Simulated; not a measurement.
# Ni3Ca2O8, PBE: a self-consistent calculation at fixed positions

Program: an electronic-structure code (development build), plane waves with its own PAW datasets. The cell is a crystal's, with a point defect. It was generated, and needn't be a real material.

## Input

Lengths are in Å, energies in eV and positions fractional. Keys for the starting density, mixing and convergence are left out.

```yaml
crystal:
  lattice:
    - [0.007316, 5.714751, 0.008329]
    - [5.683, 0.007316, 0.015804]
    - [2.832159, 2.854183, -4.682981]
  atoms:
    - { symbol: Ni, position: [0.004885, 0.494143, 0.50338] }
    - { symbol: Ni, position: [0.998438, 0.491555, 0.008118] }
    - { symbol: Ni, position: [0.995574, 0.99742, 0.503149] }
    - { symbol: Ca, position: [0.37495, 0.122121, 0.75077] }
    - { symbol: Ca, position: [0.622847, 0.873935, 0.250648] }
    - { symbol: O, position: [0.344126, 0.46455, 0.351415] }
    - { symbol: O, position: [0.95886, 0.293778, 0.857094] }
    - { symbol: O, position: [0.802252, 0.179448, 0.350101] }
    - { symbol: O, position: [0.688392, 0.844377, 0.856838] }
    - { symbol: O, position: [0.655729, 0.538752, 0.640383] }
    - { symbol: O, position: [0.037203, 0.705896, 0.151111] }
    - { symbol: O, position: [0.203354, 0.811932, 0.643576] }
    - { symbol: O, position: [0.31486, 0.153104, 0.143357] }
kpoints:
  mp_grid: { grid: [4, 4, 4], shift: [0.0, 0.0, 0.0] }
magnetization:
  spin_polarized: false
scf:
  occupations: { method: gaussian, width: 0.0229 }
  lower_state_search: "off"
hamiltonian:
  pseudopotentials: { kind: paw }
  xc: pbe
basis:
  ecutwfc: 420
```

## Result

- Free energy: -25686.8715 eV per cell, -1975.9132 eV per atom (its zero depends on the PAW datasets)
- Energy extrapolated to zero smearing: -25686.8680 eV per cell
- Valence electrons: 122
- k-points at the start of the run: 36
- Spin: not polarised

Electrons near each atom are the smooth valence density's integral over a sphere (radii in Å: Ni 1.38, Ca 1.40, O 0.95). The spheres may overlap, only waves up to 11 Å⁻¹ are summed, and the values aren't ionic charges.

| Atom | Electrons |
|---|---|
| Ni 1 | 18.75 |
| Ni 2 | 18.50 |
| Ni 3 | 18.63 |
| Ca 4 | 8.53 |
| Ca 5 | 8.56 |
| O 6 | 5.51 |
| O 7 | 5.65 |
| O 8 | 5.68 |
| O 9 | 5.48 |
| O 10 | 5.47 |
| O 11 | 5.62 |
| O 12 | 5.64 |
| O 13 | 5.46 |

Long-wave Fourier components of the smooth valence density, as its integral over the cell times exp(-iG·r), in electrons:

| h k l | d, Å | Re | Im |
|---|---|---|---|
| 1 0 0 | 4.888 | 40.0 | 0.15 |
| 1 0 1 | 4.875 | -8.43 | 0.06 |
| 0 1 0 | 4.874 | -7.89 | -0.74 |
| 0 1 1 | 4.850 | -7.78 | -0.27 |
| 0 0 1 | 4.695 | -15.5 | -0.63 |
| 1 1 1 | 4.035 | -14.8 | -0.89 |
| 1 -1 0 | 4.024 | -14.8 | 2.11 |
| 1 1 0 | 3.069 | -21.9 | -0.50 |
| 1 -1 1 | 3.058 | -4.25 | 0.05 |
| 1 -1 -1 | 3.053 | -22.0 | -1.00 |
| 1 1 2 | 3.051 | -5.24 | 0.33 |
| 2 0 1 | 2.857 | -5.10 | 0.17 |
| 0 2 1 | 2.841 | -21.5 | 0.03 |
| 1 0 -1 | 2.749 | -9.31 | 0.50 |

This state isn't known to be the ground state.
